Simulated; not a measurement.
# Cr4Ru2, HSE06: a self-consistent calculation at fixed positions

Program: an electronic-structure code (development build), plane waves with its own PAW datasets. The cell is a known structure type with other elements put in, at an estimated volume. It was generated, and needn't be a real material.

## Input

Lengths are in Å, energies in eV and positions fractional. Keys for the starting density, mixing and convergence are left out.

```yaml
crystal:
  lattice:
    - [-2.65843495, 2.65843495, 2.36883192]
    - [2.65843495, -2.65843495, 2.36883192]
    - [2.65843495, 2.65843495, -2.36883192]
  atoms:
    - { symbol: Cr, position: [0.665, 0.165, 0.83], spin: 3.0 }
    - { symbol: Cr, position: [0.165, 0.335, 0.5], spin: 3.0 }
    - { symbol: Cr, position: [0.335, 0.835, 0.17], spin: 3.0 }
    - { symbol: Cr, position: [0.835, 0.665, 0.5], spin: 3.0 }
    - { symbol: Ru, position: [0.25, 0.25, 0.0], spin: 2.0 }
    - { symbol: Ru, position: [0.75, 0.75, 0.0], spin: 2.0 }
kpoints:
  mp_grid: { grid: [5, 5, 5], shift: [0, 0, 0] }
magnetization:
  spin_polarized: true
scf:
  occupations: { method: fermi_dirac, width: 0.1101 }
hamiltonian:
  pseudopotentials: { kind: paw }
  xc: hse06
basis:
  ecutwfc: 420
```

## Result

- Free energy: -25259.0984 eV per cell, -4209.8497 eV per atom (its zero depends on the PAW datasets)
- Energy extrapolated to zero smearing: -25259.0426 eV per cell
- Valence electrons: 88
- k-points at the start of the run: 18
- Spin: collinear
- Total spin moment of the cell: about 0.0 μB

Electrons near each atom are the smooth valence density's integral over a sphere (radii in Å: Cr 1.40, Ru 1.40). The spheres may overlap, only waves up to 11 Å⁻¹ are summed, and the values aren't ionic charges. The spin moments are the program's own, from other spheres that don't overlap.

| Atom | Electrons | Spin moment, μB |
|---|---|---|
| Cr 1 | 14.38 | 2.43 |
| Cr 2 | 14.38 | -2.43 |
| Cr 3 | 14.38 | -2.43 |
| Cr 4 | 14.38 | 2.43 |
| Ru 5 | 16.70 | 0.00 |
| Ru 6 | 16.70 | 0.00 |

Long-wave Fourier components of the smooth valence density, as its integral over the cell times exp(-iG·r), in electrons:

| h k l | d, Å | Re | Im |
|---|---|---|---|
| 0 0 1 | 3.760 | 12.0 | 0.00 |
| 1 -1 0 | 3.760 | 12.0 | 0.00 |
| 1 -1 1 | 2.658 | 0.51 | 0.00 |
| 1 -1 -1 | 2.658 | 0.42 | 0.00 |
| 1 1 -1 | 2.369 | 16.2 | 0.00 |
| 2 -1 0 | 2.125 | 21.3 | 0.00 |
| 2 -1 -1 | 2.125 | -21.3 | 0.00 |
| 0 1 1 | 2.125 | 21.3 | 0.00 |
| 0 1 -2 | 2.125 | -21.3 | 0.00 |
| 1 0 1 | 2.125 | -21.3 | 0.00 |
| 1 0 -2 | 2.125 | 21.3 | 0.00 |
| 1 -2 0 | 2.125 | -21.3 | 0.00 |
| 1 -2 1 | 2.125 | 21.3 | 0.00 |
| 0 2 -1 | 2.004 | -18.4 | 0.00 |

This state isn't known to be the ground state.
